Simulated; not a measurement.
# Ru3B2Th, a composed functional: a self-consistent calculation at fixed positions

Program: an electronic-structure code (development build), plane waves with its own PAW datasets. The cell matches entry 4331431 of the Crystallography Open Database, at 1.036 times its volume per atom.

## Input

Lengths are in Å, energies in eV and positions fractional. Keys for the starting density, mixing and convergence are left out.

```yaml
crystal:
  lattice:
    - [5.59399, 0.0, 0.0]
    - [-2.796995, 4.844539, 0.0]
    - [0.0, 0.0, 3.106648]
  atoms:
    - { symbol: Ru, position: [0.5, 0.0, 0.5] }
    - { symbol: Ru, position: [0.5, 0.5, 0.5] }
    - { symbol: Ru, position: [0.0, 0.5, 0.5] }
    - { symbol: B, position: [0.3333, 0.6667, 0.0] }
    - { symbol: B, position: [0.6666, 0.3333, 0.0] }
    - { symbol: Th, position: [0.0, 0.0, 0.0] }
kpoints:
  mp_grid: { grid: [2, 2, 4], shift: [0, 0, 0] }
magnetization:
  spin_polarized: false
scf:
  occupations: { method: fermi_dirac }
hamiltonian:
  pseudopotentials: { kind: paw }
  xc:
    exchange: pbe
    correlation: pbe
    exx: { coeff: 0.383, omega: 0.217 }
basis:
  ecutwfc: 420
```

## Result

The hybrid ran on the mesh above. Its free energy and density were then corrected to a 4×4×6 mesh, by adding the change that a PBE run showed between the two meshes.

- Free energy: -31197.4424 eV per cell, -5199.5737 eV per atom (its zero depends on the PAW datasets)
- Valence electrons: 66
- k-points at the start of the run: 9
- Spin: not polarised

Electrons near each atom are the smooth valence density's integral over a sphere (radii in Å: Ru 1.40, B 1.15, Th 1.40). The spheres may overlap, only waves up to 11 Å⁻¹ are summed, and the values aren't ionic charges.

| Atom | Electrons |
|---|---|
| Ru 1 | 15.49 |
| Ru 2 | 15.49 |
| Ru 3 | 15.49 |
| B 4 | 2.96 |
| B 5 | 2.96 |
| Th 6 | 8.54 |

Long-wave Fourier components of the smooth valence density, as its integral over the cell times exp(-iG·r), in electrons:

| h k l | d, Å | Re | Im |
|---|---|---|---|
| 0 1 0 | 4.845 | -7.84 | 0.00 |
| 1 0 0 | 4.845 | -7.84 | 0.00 |
| 1 -1 0 | 4.845 | -7.84 | 0.00 |
| 0 0 1 | 3.107 | -23.1 | 0.00 |
| 1 1 0 | 2.797 | -3.68 | 0.00 |
| 1 -2 0 | 2.797 | -3.68 | 0.00 |
| 2 -1 0 | 2.797 | -3.68 | 0.00 |
| 0 1 1 | 2.615 | 10.1 | 0.00 |
| 0 1 -1 | 2.615 | 10.1 | 0.00 |
| 1 0 1 | 2.615 | 10.1 | 0.00 |
| 1 0 -1 | 2.615 | 10.1 | 0.00 |
| 1 -1 1 | 2.615 | 10.1 | 0.00 |
| 1 -1 -1 | 2.615 | 10.1 | 0.00 |
| 0 2 0 | 2.422 | 24.1 | 0.00 |

This state isn't known to be the ground state.
